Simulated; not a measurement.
# Fe2Na2S4Se, a composed functional: a self-consistent calculation at fixed positions

Program: an electronic-structure code (development build), plane waves with its own PAW datasets. The cell is a crystal's, with a point defect. It was generated, and needn't be a real material.

## Input

Lengths are in Å, energies in eV and positions fractional. Keys for the starting density, mixing and convergence are left out.

```yaml
crystal:
  lattice:
    - [3.494262, 5.657708, 0.007838]
    - [3.530134, -5.680133, -0.026845]
    - [2.124486, -0.021943, -4.917]
  atoms:
    - { symbol: Fe, position: [0.969149, 0.97184, 0.738756] }
    - { symbol: Fe, position: [0.965375, 0.975642, 0.281882] }
    - { symbol: Na, position: [0.340308, 0.62621, 0.753501] }
    - { symbol: Na, position: [0.647608, 0.344415, 0.257694] }
    - { symbol: S, position: [0.290501, 0.071696, 0.884442] }
    - { symbol: S, position: [0.908923, 0.701573, 0.617868] }
    - { symbol: S, position: [0.6786, 0.898493, 0.151153] }
    - { symbol: S, position: [0.09429, 0.309687, 0.341539] }
    - { symbol: Se, position: [0.20592, 0.657797, 0.338324] }
kpoints:
  mp_grid: { grid: [2, 2, 3], shift: [0, 0, 0] }
magnetization:
  spin_polarized: false
scf:
  occupations: { method: gaussian, width: 0.0517 }
hamiltonian:
  pseudopotentials: { kind: paw }
  xc: { preset: r2scan0, exx: 0.094 }
basis:
  ecutwfc: 500
```

## Result

The hybrid ran on the mesh above. Its free energy and density were then corrected to a 3×3×4 mesh, by adding the change that an r2SCAN run showed between the two meshes.

- Free energy: -21047.4829 eV per cell, -2338.6092 eV per atom (its zero depends on the PAW datasets)
- Valence electrons: 90
- k-points at the start of the run: 8
- Spin: not polarised

Electrons near each atom are the smooth valence density's integral over a sphere (radii in Å: Fe 1.40, Na 1.40, S 1.32, Se 1.40). The spheres may overlap, only waves up to 11 Å⁻¹ are summed, and the values aren't ionic charges.

| Atom | Electrons |
|---|---|
| Fe 1 | 16.16 |
| Fe 2 | 16.45 |
| Na 3 | 8.26 |
| Na 4 | 8.08 |
| S 5 | 5.27 |
| S 6 | 5.82 |
| S 7 | 5.47 |
| S 8 | 5.67 |
| Se 9 | 15.26 |

Long-wave Fourier components of the smooth valence density, as its integral over the cell times exp(-iG·r), in electrons:

| h k l | d, Å | Re | Im |
|---|---|---|---|
| 1 -1 0 | 5.669 | 15.1 | 5.68 |
| 0 1 0 | 5.608 | 15.7 | 16.4 |
| 1 0 0 | 5.592 | 27.5 | -8.46 |
| 0 0 1 | 4.911 | -10.8 | -12.6 |
| 0 1 1 | 4.574 | 1.66 | -1.30 |
| 1 0 1 | 4.544 | -7.52 | 2.06 |
| 1 -1 -1 | 3.723 | 2.15 | -12.4 |
| 1 -1 1 | 3.701 | 2.85 | 9.11 |
| 1 1 1 | 3.382 | -1.06 | -12.2 |
| 1 -2 0 | 3.264 | 43.0 | 1.65 |
| 2 -1 0 | 3.255 | 34.8 | 16.4 |
| 1 1 0 | 3.220 | 33.9 | 18.4 |
| 1 0 -1 | 3.187 | -12.9 | 5.62 |
| 0 1 -1 | 3.183 | 9.24 | -10.2 |

This state isn't known to be the ground state.
